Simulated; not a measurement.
# B6Th, r2SCAN: a self-consistent calculation at fixed positions

Program: an electronic-structure code (development build), plane waves with its own PAW datasets. The cell is strained, with displaced atoms. It was generated, and needn't be a real material.

## Input

Lengths are in Å, energies in eV and positions fractional. Keys for the starting density, mixing and convergence are left out.

```yaml
crystal:
  lattice:
    - [4.1505, -0.0799, -0.041651]
    - [-0.0799, 4.143695, 0.022907]
    - [-0.041651, 0.022907, 4.111428]
  atoms:
    - { symbol: B, position: [0.199593, 0.500554, 0.495165] }
    - { symbol: B, position: [0.507327, 0.199518, 0.50553] }
    - { symbol: B, position: [0.793444, 0.498899, 0.496013] }
    - { symbol: B, position: [0.491488, 0.796052, 0.493434] }
    - { symbol: B, position: [0.509988, 0.493807, 0.203535] }
    - { symbol: B, position: [0.502607, 0.491714, 0.802653] }
    - { symbol: Th, position: [0.006631, 0.004528, 0.002203] }
kpoints:
  mp_grid: { grid: [4, 4, 5], shift: [0.5, 0.5, 0.5] }
magnetization:
  spin_polarized: false
scf:
  occupations: { method: fermi_dirac }
  lower_state_search: "off"
hamiltonian:
  pseudopotentials: { kind: paw }
  xc: r2scan
basis:
  ecutwfc: 500
```

## Result

- Free energy: -14187.3260 eV per cell, -2026.7609 eV per atom (its zero depends on the PAW datasets)
- Energy extrapolated to zero smearing: -14187.2938 eV per cell
- Valence electrons: 30
- k-points at the start of the run: 40
- Spin: not polarised

Electrons near each atom are the smooth valence density's integral over a sphere (radii in Å: B 1.15, Th 1.40). The spheres may overlap, only waves up to 11 Å⁻¹ are summed, and the values aren't ionic charges.

| Atom | Electrons |
|---|---|
| B 1 | 3.60 |
| B 2 | 3.68 |
| B 3 | 3.71 |
| B 4 | 3.64 |
| B 5 | 3.74 |
| B 6 | 3.63 |
| Th 7 | 8.50 |

Long-wave Fourier components of the smooth valence density, as its integral over the cell times exp(-iG·r), in electrons:

| h k l | d, Å | Re | Im |
|---|---|---|---|
| 1 0 0 | 4.148 | -0.65 | -0.09 |
| 0 1 0 | 4.141 | -0.62 | -0.36 |
| 0 0 1 | 4.111 | -0.61 | -0.24 |
| 1 -1 0 | 2.988 | 4.77 | -0.32 |
| 1 0 -1 | 2.949 | 4.67 | -0.09 |
| 0 1 1 | 2.933 | 4.77 | -0.10 |
| 0 1 -1 | 2.902 | 4.41 | -0.21 |
| 1 0 1 | 2.891 | 4.56 | -0.17 |
| 1 1 0 | 2.876 | 4.65 | -0.27 |
| 1 -1 -1 | 2.443 | 4.25 | -0.03 |
| 1 -1 1 | 2.392 | 4.06 | -0.09 |
| 1 1 -1 | 2.364 | 3.76 | -0.07 |
| 1 1 1 | 2.349 | 3.42 | -0.14 |
| 2 0 0 | 2.074 | 2.72 | -0.25 |

This state isn't known to be the ground state.
